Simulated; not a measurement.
# K2LiBiF6, r2SCAN: a self-consistent calculation at fixed positions

Program: an electronic-structure code (development build), plane waves with its own PAW datasets. The cell is a known structure type with other elements put in, then strained and with its atoms displaced. It was generated, and needn't be a real material.

## Input

Lengths are in Å, energies in eV and positions fractional. Keys for the starting density, mixing and convergence are left out.

```yaml
crystal:
  lattice:
    - [0.110538, 4.357972, 4.134579]
    - [4.11404, 0.096098, 4.149019]
    - [4.104955, 4.363326, 0.105184]
  atoms:
    - { symbol: K, position: [0.242307, 0.266098, 0.252018] }
    - { symbol: K, position: [0.751006, 0.763445, 0.746933] }
    - { symbol: Li, position: [0.457377, 0.546416, 0.494985] }
    - { symbol: Bi, position: [0.990414, 0.005911, 0.000228] }
    - { symbol: F, position: [0.739522, 0.239553, 0.254073] }
    - { symbol: F, position: [0.204369, 0.784482, 0.241376] }
    - { symbol: F, position: [0.250741, 0.765462, 0.773926] }
    - { symbol: F, position: [0.791196, 0.255013, 0.75055] }
    - { symbol: F, position: [0.240228, 0.222836, 0.766953] }
    - { symbol: F, position: [0.772788, 0.780259, 0.242756] }
kpoints:
  mp_grid: { grid: [4, 4, 4], shift: [0.0, 0.0, 0.0] }
magnetization:
  spin_polarized: false
scf:
  occupations: { method: cold, width: 0.25 }
  lower_state_search: "off"
hamiltonian:
  pseudopotentials: { kind: paw }
  xc: r2scan
basis:
  ecutwfc: 500
```

## Result

- Free energy: -20563.0188 eV per cell, -2056.3019 eV per atom (its zero depends on the PAW datasets)
- Energy extrapolated to zero smearing: -20563.0188 eV per cell
- Valence electrons: 78
- k-points at the start of the run: 36
- Spin: not polarised

Electrons near each atom are the smooth valence density's integral over a sphere (radii in Å: K 1.40, Li 1.40, Bi 1.40, F 0.96). The spheres may overlap, only waves up to 11 Å⁻¹ are summed, and the values aren't ionic charges.

| Atom | Electrons |
|---|---|
| K 1 | 7.83 |
| K 2 | 7.83 |
| Li 3 | 2.71 |
| Bi 4 | 14.39 |
| F 5 | 6.82 |
| F 6 | 6.83 |
| F 7 | 6.87 |
| F 8 | 6.83 |
| F 9 | 6.86 |
| F 10 | 6.92 |

Long-wave Fourier components of the smooth valence density, as its integral over the cell times exp(-iG·r), in electrons:

| h k l | d, Å | Re | Im |
|---|---|---|---|
| 1 1 1 | 4.909 | 16.6 | -0.43 |
| 0 1 0 | 4.765 | 13.3 | -0.05 |
| 0 0 1 | 4.744 | 10.7 | -0.15 |
| 1 0 0 | 4.735 | 13.5 | 0.11 |
| 1 0 1 | 4.311 | 12.7 | -1.17 |
| 1 1 0 | 4.087 | 12.4 | 0.52 |
| 0 1 1 | 4.052 | 12.1 | -0.26 |
| 2 1 1 | 2.998 | 10.2 | 2.21 |
| 1 1 2 | 2.988 | 9.26 | 0.73 |
| 0 1 -1 | 2.935 | 8.85 | 0.36 |
| 1 2 1 | 2.920 | 9.14 | -2.62 |
| 1 -1 0 | 2.918 | 8.81 | 0.60 |
| 1 0 -1 | 2.837 | 7.93 | -0.23 |
| 2 1 2 | 2.612 | 5.39 | -0.44 |

This state isn't known to be the ground state.
